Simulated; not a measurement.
# Fe2B2O6, PBE: a self-consistent calculation at fixed positions

Program: an electronic-structure code (development build), plane waves with its own PAW datasets. The cell is strained, with displaced atoms. It was generated, and needn't be a real material.

## Input

Lengths are in Å, energies in eV and positions fractional. Keys for the starting density, mixing and convergence are left out.

```yaml
crystal:
  lattice:
    - [4.619035, -0.013277, 0.017472]
    - [-2.321016, 4.006737, -0.040547]
    - [0.025905, -2.705076, 4.790653]
  atoms:
    - { symbol: Fe, position: [0.013428, 0.005892, 0.988196] }
    - { symbol: Fe, position: [0.494388, 0.011255, 0.50946] }
    - { symbol: B, position: [0.267441, 0.495938, 0.724494] }
    - { symbol: B, position: [0.764687, 0.507827, 0.255892] }
    - { symbol: O, position: [0.514574, 0.484234, 0.743983] }
    - { symbol: O, position: [0.303762, 0.81823, 0.763082] }
    - { symbol: O, position: [0.960372, 0.202252, 0.744295] }
    - { symbol: O, position: [0.452439, 0.500055, 0.251211] }
    - { symbol: O, position: [0.735111, 0.169891, 0.240729] }
    - { symbol: O, position: [0.062866, 0.777374, 0.251208] }
kpoints:
  mp_grid: { grid: [5, 5, 4], shift: [0.0, 0.0, 0.0] }
magnetization:
  spin_polarized: false
scf:
  occupations: { method: fermi_dirac }
  lower_state_search: "off"
hamiltonian:
  pseudopotentials: { kind: paw }
  xc: pbe
basis:
  ecutwfc: 420
```

## Result

- Free energy: -12677.0010 eV per cell, -1267.7001 eV per atom (its zero depends on the PAW datasets)
- Energy extrapolated to zero smearing: -12676.8395 eV per cell
- Valence electrons: 74
- k-points at the start of the run: 51
- Spin: not polarised

Electrons near each atom are the smooth valence density's integral over a sphere (radii in Å: Fe 1.40, B 1.15, O 0.95). The spheres may overlap, only waves up to 11 Å⁻¹ are summed, and the values aren't ionic charges.

| Atom | Electrons |
|---|---|
| Fe 1 | 15.73 |
| Fe 2 | 16.21 |
| B 3 | 6.33 |
| B 4 | 5.02 |
| O 5 | 6.07 |
| O 6 | 5.89 |
| O 7 | 5.79 |
| O 8 | 5.80 |
| O 9 | 5.76 |
| O 10 | 5.89 |

Long-wave Fourier components of the smooth valence density, as its integral over the cell times exp(-iG·r), in electrons:

| h k l | d, Å | Re | Im |
|---|---|---|---|
| 0 0 1 | 4.769 | -0.11 | 1.79 |
| 0 1 -1 | 3.868 | -0.71 | -1.29 |
| 1 -1 0 | 3.846 | -0.52 | 0.30 |
| 1 0 0 | 3.842 | -2.52 | -3.02 |
| 1 -1 1 | 3.520 | 15.7 | 2.05 |
| 1 0 -1 | 3.487 | 16.7 | 0.71 |
| 0 1 0 | 3.467 | 18.3 | -1.43 |
| 0 1 -2 | 2.688 | 27.0 | -1.80 |
| 1 0 1 | 2.661 | 26.6 | -1.59 |
| 1 -1 -1 | 2.650 | 26.0 | -0.77 |
| 0 0 2 | 2.384 | -4.49 | -0.17 |
| 1 -1 2 | 2.345 | 1.07 | -0.93 |
| 1 0 -2 | 2.327 | 0.83 | -2.57 |
| 1 -2 1 | 2.315 | 11.9 | 2.97 |

This state isn't known to be the ground state.
